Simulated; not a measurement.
# Be2Li2P2, PBE: a self-consistent calculation at fixed positions

Program: an electronic-structure code (development build), plane waves with its own PAW datasets. The cell is strained, with displaced atoms. It was generated, and needn't be a real material.

## Input

Lengths are in Å, energies in eV and positions fractional. Keys for the starting density, mixing and convergence are left out.

```yaml
crystal:
  lattice:
    - [3.561827, 0.01982, -0.009325]
    - [0.01982, 3.541771, 0.014785]
    - [-0.015551, 0.024657, 5.919559]
  atoms:
    - { symbol: Be, position: [0.966343, 0.047246, 0.040599] }
    - { symbol: Be, position: [0.551227, 0.48028, 0.968673] }
    - { symbol: Li, position: [0.511293, 0.051858, 0.638681] }
    - { symbol: Li, position: [0.011239, 0.507495, 0.359022] }
    - { symbol: P, position: [0.555262, 0.947561, 0.210916] }
    - { symbol: P, position: [0.969522, 0.546913, 0.783318] }
kpoints:
  mp_grid: { grid: [5, 5, 3], shift: [0.0, 0.0, 0.5] }
magnetization:
  spin_polarized: false
scf:
  occupations: { method: fermi_dirac }
  lower_state_search: "off"
hamiltonian:
  pseudopotentials: { kind: paw }
  xc: pbe
basis:
  ecutwfc: 420
```

## Result

- Free energy: -2108.2066 eV per cell, -351.3678 eV per atom (its zero depends on the PAW datasets)
- Energy extrapolated to zero smearing: -2108.2056 eV per cell
- Valence electrons: 20
- k-points at the start of the run: 38
- Spin: not polarised

Electrons near each atom are the smooth valence density's integral over a sphere (radii in Å: Be 1.31, Li 1.40, P 1.39). The spheres may overlap, only waves up to 11 Å⁻¹ are summed, and the values aren't ionic charges.

| Atom | Electrons |
|---|---|
| Be 1 | 2.56 |
| Be 2 | 2.55 |
| Li 3 | 2.84 |
| Li 4 | 2.89 |
| P 5 | 4.94 |
| P 6 | 4.86 |

Long-wave Fourier components of the smooth valence density, as the integral over the cell of the density times exp(-iG·r), in electrons:

| h k l | d, Å | Re | Im |
|---|---|---|---|
| 0 0 1 | 5.919 | 1.41 | -0.06 |
| 1 0 0 | 3.562 | 0.13 | 1.92 |
| 0 1 0 | 3.542 | -0.15 | 0.64 |
| 1 0 -1 | 3.059 | -0.11 | 0.12 |
| 0 1 1 | 3.050 | 0.65 | -0.72 |
| 1 0 1 | 3.045 | 0.05 | 1.09 |
| 0 1 -1 | 3.028 | -0.51 | 1.42 |
| 0 0 2 | 2.960 | -2.91 | -0.19 |
| 1 1 0 | 2.526 | -4.86 | 0.89 |
| 1 -1 0 | 2.497 | -4.58 | -0.17 |
| 1 1 1 | 2.325 | 1.74 | -0.47 |
| 1 1 -1 | 2.321 | 2.37 | -0.64 |
| 1 -1 -1 | 2.309 | 0.79 | 0.35 |
| 1 -1 1 | 2.293 | 3.34 | 0.25 |

This state isn't known to be the ground state.
